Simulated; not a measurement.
# PrSi2Au2, PBE: a self-consistent calculation at fixed positions

Program: an electronic-structure code (development build), plane waves with its own PAW datasets. The cell is strained, with displaced atoms. It was generated, and needn't be a real material.

## Input

Lengths are in Å, energies in eV and positions fractional. Keys for the starting density, mixing and convergence are left out.

```yaml
crystal:
  lattice:
    - [0.013145, 4.530146, -0.005227]
    - [4.392228, 0.013145, 0.029111]
    - [2.168218, 2.277834, -5.17453]
  atoms:
    - { symbol: Pr, position: [0.977702, 0.969804, 0.027515] }
    - { symbol: Si, position: [0.398356, 0.339849, 0.218264] }
    - { symbol: Si, position: [0.604916, 0.637472, 0.77905] }
    - { symbol: Au, position: [0.730478, 0.245677, 0.493664] }
    - { symbol: Au, position: [0.273539, 0.750128, 0.511747] }
kpoints:
  mp_grid: { grid: [4, 5, 4], shift: [0.5, 0.0, 0.0] }
magnetization:
  spin_polarized: false
scf:
  occupations: { method: fermi_dirac }
  lower_state_search: "off"
hamiltonian:
  pseudopotentials: { kind: paw }
  xc: pbe
basis:
  ecutwfc: 420
```

## Result

- Free energy: -34506.8814 eV per cell, -6901.3763 eV per atom (its zero depends on the PAW datasets)
- Energy extrapolated to zero smearing: -34506.6413 eV per cell
- Valence electrons: 59
- k-points at the start of the run: 40
- Spin: not polarised

Electrons near each atom are the smooth valence density's integral over a sphere (radii in Å: Pr 1.40, Si 1.40, Au 1.40). The spheres may overlap, only waves up to 11 Å⁻¹ are summed, and the values aren't ionic charges.

| Atom | Electrons |
|---|---|
| Pr 1 | 10.34 |
| Si 2 | 3.44 |
| Si 3 | 3.42 |
| Au 4 | 17.91 |
| Au 5 | 17.93 |

Long-wave Fourier components of the smooth valence density, as its integral over the cell times exp(-iG·r), in electrons:

| h k l | d, Å | Re | Im |
|---|---|---|---|
| 0 0 1 | 5.186 | -21.6 | -1.09 |
| 1 0 1 | 4.155 | 10.5 | -0.42 |
| 1 0 0 | 4.148 | 0.70 | 1.22 |
| 0 1 0 | 4.064 | 5.74 | 1.33 |
| 0 1 1 | 4.025 | 2.20 | -0.14 |
| 1 1 1 | 3.163 | -15.7 | 1.51 |
| 1 -1 0 | 3.144 | -16.0 | 0.14 |
| 1 0 2 | 2.752 | 0.22 | -0.77 |
| 1 0 -1 | 2.745 | 6.91 | 1.51 |
| 0 1 -1 | 2.734 | 6.43 | 1.82 |
| 1 1 0 | 2.710 | 25.5 | 1.54 |
| 1 -1 1 | 2.702 | 25.3 | -1.92 |
| 0 1 2 | 2.699 | 7.64 | -0.78 |
| 1 1 2 | 2.691 | 25.6 | -0.71 |

This state isn't known to be the ground state.
